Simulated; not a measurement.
# Nd4Er4Ge4, r2SCAN +U: a self-consistent calculation at fixed positions

Program: an electronic-structure code (development build), plane waves with its own PAW datasets. The cell is a known structure type with other elements put in, at an estimated volume. It was generated, and needn't be a real material.

## Input

Lengths are in Å, energies in eV and positions fractional. Keys for the starting density, mixing and convergence are left out.

```yaml
crystal:
  lattice:
    - [7.557271, 0.0, 0.0]
    - [0.0, 4.71087, 0.0]
    - [0.0, 0.0, 7.90345]
  atoms:
    - { symbol: Nd, position: [0.34547, 0.25, 0.43771] }
    - { symbol: Nd, position: [0.15453, 0.75, 0.93771] }
    - { symbol: Nd, position: [0.84547, 0.25, 0.06229] }
    - { symbol: Nd, position: [0.65453, 0.75, 0.56229] }
    - { symbol: Er, position: [0.00745, 0.25, 0.6919] }
    - { symbol: Er, position: [0.49255, 0.75, 0.1919] }
    - { symbol: Er, position: [0.50745, 0.25, 0.8081] }
    - { symbol: Er, position: [0.99255, 0.75, 0.3081] }
    - { symbol: Ge, position: [0.20722, 0.25, 0.10653] }
    - { symbol: Ge, position: [0.29278, 0.75, 0.60653] }
    - { symbol: Ge, position: [0.70722, 0.25, 0.39347] }
    - { symbol: Ge, position: [0.79278, 0.75, 0.89347] }
kpoints:
  mp_grid: { grid: [3, 4, 3], shift: [0.0, 0.5, 0.5] }
magnetization:
  spin_polarized: false
scf:
  occupations: { method: fermi_dirac, width: 0.0549 }
hamiltonian:
  pseudopotentials: { kind: paw }
  xc: r2scan
  hubbard:
    projectors: all-electron-ortho-atomic
    sites:
      - { species: Er, l: f, u: 7.91, j: 0.52 }
      - { species: Nd, l: f, u: 3.37, j: 0.7 }
basis:
  ecutwfc: 500
```

## Result

- Free energy: -94961.0507 eV per cell, -7913.4209 eV per atom (its zero depends on the PAW datasets)
- Energy extrapolated to zero smearing: -94960.9670 eV per cell
- Valence electrons: 200
- k-points at the start of the run: 18 (the crystal's symmetry wasn't imposed)
- Spin: not polarised

Electrons near each atom are the smooth valence density's integral over a sphere (radii in Å: Nd 1.40, Er 1.40, Ge 1.40). The spheres may overlap, only waves up to 11 Å⁻¹ are summed, and the values aren't ionic charges.

| Atom | Electrons |
|---|---|
| Nd 1 | 11.89 |
| Nd 2 | 11.89 |
| Nd 3 | 11.89 |
| Nd 4 | 11.89 |
| Er 5 | 20.15 |
| Er 6 | 20.15 |
| Er 7 | 20.15 |
| Er 8 | 20.15 |
| Ge 9 | 13.33 |
| Ge 10 | 13.33 |
| Ge 11 | 13.33 |
| Ge 12 | 13.33 |

Eigenvalues of the Hubbard occupation matrices (for one spin):

- Nd 1 4f: 0.01 0.01 0.01 0.01 0.01 0.70 0.94
- Nd 2 4f: 0.01 0.01 0.01 0.01 0.01 0.70 0.94
- Nd 3 4f: 0.01 0.01 0.01 0.01 0.01 0.70 0.94
- Nd 4 4f: 0.01 0.01 0.01 0.01 0.01 0.70 0.94
- Er 5 4f: 0.00 0.99 0.99 0.99 0.99 1.00 1.00
- Er 6 4f: 0.00 0.99 0.99 0.99 0.99 1.00 1.00
- Er 7 4f: 0.00 0.99 0.99 0.99 0.99 1.00 1.00
- Er 8 4f: 0.00 0.99 0.99 0.99 0.99 1.00 1.00

Long-wave Fourier components of the smooth valence density, as its integral over the cell times exp(-iG·r), in electrons:

| h k l | d, Å | Re | Im |
|---|---|---|---|
| 1 0 1 | 5.462 | 6.03 | 0.00 |
| 1 0 -1 | 5.462 | 6.03 | 0.00 |
| 0 1 1 | 4.047 | 22.3 | 0.00 |
| 0 1 -1 | 4.047 | -22.4 | 0.00 |
| 0 0 2 | 3.952 | -15.3 | 0.00 |
| 2 0 0 | 3.779 | 16.1 | 0.00 |
| 1 1 1 | 3.567 | -7.10 | 0.00 |
| 1 1 -1 | 3.567 | -7.08 | 0.00 |
| 1 -1 1 | 3.567 | 7.08 | 0.00 |
| 1 -1 -1 | 3.567 | 7.10 | 0.00 |
| 1 0 2 | 3.502 | -23.8 | 0.00 |
| 1 0 -2 | 3.502 | 23.8 | 0.00 |
| 2 0 1 | 3.409 | 3.01 | 0.00 |
| 2 0 -1 | 3.409 | -3.01 | 0.00 |

This state isn't known to be the ground state.
